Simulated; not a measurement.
# Ge2LaCo, r2SCAN: a self-consistent calculation at fixed positions

Program: an electronic-structure code (development build), plane waves with its own PAW datasets. The cell is a crystal's, with a point defect. It was generated, and needn't be a real material.

## Input

Lengths are in Å, energies in eV and positions fractional. Keys for the starting density, mixing and convergence are left out.

```yaml
crystal:
  lattice:
    - [0.000395, 4.234175, 0.001179]
    - [4.233338, 0.000395, 3.5e-05]
    - [2.116827, 2.115948, -4.800329]
  atoms:
    - { symbol: Ge, position: [0.809668, 0.745676, 0.486566] }
    - { symbol: La, position: [0.34993, 0.322655, 0.34072] }
    - { symbol: Ge, position: [0.597246, 0.131008, 0.810114] }
    - { symbol: Co, position: [0.015866, 0.974657, 0.996076] }
kpoints:
  mp_grid: { grid: [5, 5, 4], shift: [0.5, 0.5, 0.0] }
magnetization:
  spin_polarized: false
scf:
  occupations: { method: fermi_dirac, width: 0.0189 }
  lower_state_search: "off"
hamiltonian:
  pseudopotentials: { kind: paw }
  xc: r2scan
basis:
  ecutwfc: 500
```

## Result

- Free energy: -20002.5959 eV per cell, -5000.6490 eV per atom (its zero depends on the PAW datasets)
- Energy extrapolated to zero smearing: -20002.5917 eV per cell
- Valence electrons: 56
- k-points at the start of the run: 51
- Spin: not polarised

Electrons near each atom are the smooth valence density's integral over a sphere (radii in Å: Ge 1.40, La 1.40, Co 1.39). The spheres may overlap, only waves up to 11 Å⁻¹ are summed, and the values aren't ionic charges.

| Atom | Electrons |
|---|---|
| Ge 1 | 13.13 |
| La 2 | 8.25 |
| Ge 3 | 13.25 |
| Co 4 | 16.72 |

Long-wave Fourier components of the smooth valence density, as the integral over the cell of the density times exp(-iG·r), in electrons:

| h k l | d, Å | Re | Im |
|---|---|---|---|
| 0 0 1 | 4.801 | 3.73 | 4.47 |
| 1 0 0 | 3.875 | 5.77 | 10.5 |
| 0 1 0 | 3.874 | 18.7 | 0.05 |
| 0 1 1 | 3.873 | 22.5 | 0.47 |
| 1 0 1 | 3.873 | -0.29 | -12.3 |
| 1 1 1 | 2.994 | 16.4 | 0.49 |
| 1 -1 0 | 2.993 | 15.5 | -9.72 |
| 1 0 -1 | 2.554 | 12.4 | -0.95 |
| 0 1 -1 | 2.553 | 9.94 | -14.7 |
| 0 1 2 | 2.553 | 12.5 | 19.6 |
| 1 0 2 | 2.553 | 17.9 | -1.11 |
| 1 1 0 | 2.541 | 0.68 | 14.9 |
| 1 -1 -1 | 2.541 | -2.67 | 10.8 |
| 1 1 2 | 2.540 | -3.98 | -6.62 |

This state isn't known to be the ground state. Spin polarisation was switched off, and a magnetic state may lie much lower.
